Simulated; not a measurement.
# Dy2Cs2Cd2Se6, PBE: a self-consistent calculation at fixed positions

Program: an electronic-structure code (development build), plane waves with its own PAW datasets. The cell is strained, with displaced atoms. It was generated, and needn't be a real material.

## Input

Lengths are in Å, energies in eV and positions fractional. Keys for the starting density, mixing and convergence are left out.

```yaml
crystal:
  lattice:
    - [4.115171, -0.036646, 0.086032]
    - [2.125953, -7.915033, 0.051781]
    - [-0.224775, 0.012275, -10.934053]
  atoms:
    - { symbol: Dy, position: [0.930052, 0.009359, 0.978039] }
    - { symbol: Dy, position: [0.975406, 0.98772, 0.489244] }
    - { symbol: Cs, position: [0.796337, 0.50147, 0.762334] }
    - { symbol: Cs, position: [0.288656, 0.515136, 0.238497] }
    - { symbol: Cd, position: [0.436916, 0.048482, 0.765676] }
    - { symbol: Cd, position: [0.543949, 0.90002, 0.250007] }
    - { symbol: Se, position: [0.322736, 0.254577, 0.932317] }
    - { symbol: Se, position: [0.729052, 0.758815, 0.460042] }
    - { symbol: Se, position: [0.688112, 0.721386, 0.994948] }
    - { symbol: Se, position: [0.380841, 0.260001, 0.591979] }
    - { symbol: Se, position: [0.029027, 0.894494, 0.731486] }
    - { symbol: Se, position: [0.858182, 0.155138, 0.265496] }
kpoints:
  mp_grid: { grid: [5, 3, 2], shift: [0.5, 0.0, 0.5] }
magnetization:
  spin_polarized: false
scf:
  occupations: { method: fermi_dirac }
  lower_state_search: "off"
hamiltonian:
  pseudopotentials: { kind: paw }
  xc: pbe
basis:
  ecutwfc: 420
```

## Result

- Free energy: -81879.5076 eV per cell, -6823.2923 eV per atom (its zero depends on the PAW datasets)
- Energy extrapolated to zero smearing: -81878.6942 eV per cell
- Valence electrons: 194
- k-points at the start of the run: 15
- Spin: not polarised

Electrons near each atom are the smooth valence density's integral over a sphere (radii in Å: Dy 1.40, Cs 1.40, Cd 1.40, Se 1.40). The spheres may overlap, only waves up to 11 Å⁻¹ are summed, and the values aren't ionic charges.

| Atom | Electrons |
|---|---|
| Dy 1 | 17.86 |
| Dy 2 | 18.05 |
| Cs 3 | 6.75 |
| Cs 4 | 6.71 |
| Cd 5 | 19.17 |
| Cd 6 | 18.69 |
| Se 7 | 15.16 |
| Se 8 | 15.22 |
| Se 9 | 14.94 |
| Se 10 | 15.00 |
| Se 11 | 15.32 |
| Se 12 | 15.00 |

Long-wave Fourier components of the smooth valence density, as the integral over the cell of the density times exp(-iG·r), in electrons:

| h k l | d, Å | Re | Im |
|---|---|---|---|
| 0 0 1 | 10.927 | 1.28 | 12.8 |
| 0 1 0 | 7.896 | 71.6 | 2.95 |
| 0 1 -1 | 6.405 | -17.6 | -9.47 |
| 0 1 1 | 6.395 | 8.44 | 2.49 |
| 0 0 2 | 5.463 | 0.30 | 15.2 |
| 0 1 -2 | 4.496 | -3.11 | -0.76 |
| 0 1 2 | 4.489 | -11.8 | 17.6 |
| 1 1 0 | 3.997 | -20.6 | 15.0 |
| 1 0 0 | 3.962 | -1.99 | 18.7 |
| 0 2 0 | 3.948 | 4.70 | 5.21 |
| 1 1 -1 | 3.804 | 3.84 | 2.79 |
| 1 0 -1 | 3.773 | -30.2 | -2.10 |
| 0 2 -1 | 3.715 | 2.51 | -18.7 |
| 0 2 1 | 3.711 | -0.08 | -4.20 |

This state isn't known to be the ground state. Spin polarisation was switched off, and a magnetic state may lie much lower.
